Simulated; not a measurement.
# O6WBa2Mn, PBE +U: a self-consistent calculation at fixed positions

Program: an electronic-structure code (development build), plane waves with its own PAW datasets. The cell is a known structure type with other elements put in, then strained and with its atoms displaced. It was generated, and needn't be a real material.

## Input

Lengths are in Å, energies in eV and positions fractional. Keys for the starting density, mixing and convergence are left out.

```yaml
crystal:
  lattice:
    - [0.007067, 4.072394, 4.09611]
    - [4.110429, -0.01042, 4.113596]
    - [4.09557, 4.075021, 0.00444]
  atoms:
    - { symbol: O, position: [0.773528, 0.226776, 0.228055] }
    - { symbol: O, position: [0.243886, 0.786836, 0.212522] }
    - { symbol: O, position: [0.236195, 0.790444, 0.757609] }
    - { symbol: O, position: [0.782579, 0.207951, 0.775864] }
    - { symbol: O, position: [0.248199, 0.206917, 0.783566] }
    - { symbol: O, position: [0.758015, 0.76304, 0.229369] }
    - { symbol: W, position: [0.008221, 0.00287, 0.018292], spin: 1.0 }
    - { symbol: Ba, position: [0.243918, 0.242595, 0.268615] }
    - { symbol: Ba, position: [0.767243, 0.760108, 0.744712] }
    - { symbol: Mn, position: [0.491407, 0.50148, 0.492631], spin: -4.5 }
kpoints:
  mp_grid: { grid: [4, 4, 4], shift: [0.0, 0.0, 0.0] }
magnetization:
  spin_polarized: true
scf:
  occupations: { method: fermi_dirac }
  lower_state_search: "off"
hamiltonian:
  pseudopotentials: { kind: paw }
  xc: pbe
  hubbard:
    projectors: all-electron-ortho-atomic
    sites: [{ species: Mn, l: d, u_eff: 4.21 }]
basis:
  ecutwfc: 420
```

## Result

- Free energy: -29594.8915 eV per cell, -2959.4891 eV per atom (its zero depends on the PAW datasets)
- Energy extrapolated to zero smearing: -29594.8915 eV per cell
- Valence electrons: 85
- k-points at the start of the run: 36
- Spin: collinear
- Total spin moment of the cell: about -5.0 μB

Electrons near each atom are the smooth valence density's integral over a sphere (radii in Å: O 0.95, W 1.40, Ba 1.40, Mn 1.40). The spheres may overlap, only waves up to 11 Å⁻¹ are summed, and the values aren't ionic charges. The spin moments are the program's own, from other spheres that don't overlap.

| Atom | Electrons | Spin moment, μB |
|---|---|---|
| O 1 | 5.85 | -0.02 |
| O 2 | 5.88 | -0.02 |
| O 3 | 5.74 | -0.03 |
| O 4 | 5.74 | -0.02 |
| O 5 | 5.82 | -0.02 |
| O 6 | 5.71 | -0.03 |
| W 7 | 14.29 | -0.02 |
| Ba 8 | 7.40 | 0.00 |
| Ba 9 | 7.40 | 0.00 |
| Mn 10 | 14.03 | -4.21 |

Eigenvalues of the Hubbard occupation matrices (spin up; spin down):

- Mn 10 3d: 0.03 0.03 0.03 0.08 0.09; 0.99 0.99 0.99 0.99 0.99

Long-wave Fourier components of the smooth valence density, as the integral over the cell of the density times exp(-iG·r), in electrons:

| h k l | d, Å | Re | Im |
|---|---|---|---|
| 0 1 0 | 4.743 | 5.15 | 0.09 |
| 1 1 1 | 4.727 | 0.03 | -2.81 |
| 0 0 1 | 4.721 | 1.73 | -1.54 |
| 1 0 0 | 4.716 | 1.53 | -1.33 |
| 1 1 0 | 4.103 | 21.1 | -2.02 |
| 0 1 1 | 4.099 | 21.3 | 0.95 |
| 1 0 1 | 4.079 | 21.3 | 0.46 |
| 1 2 1 | 2.908 | 15.1 | -1.64 |
| 0 1 -1 | 2.897 | 15.8 | -1.54 |
| 1 -1 0 | 2.894 | 15.4 | -0.14 |
| 1 0 -1 | 2.892 | 14.7 | -0.03 |
| 1 1 2 | 2.889 | 14.6 | -1.60 |
| 2 1 1 | 2.888 | 14.2 | -0.69 |
| 1 2 0 | 2.479 | -2.18 | -1.73 |

This state isn't known to be the ground state.
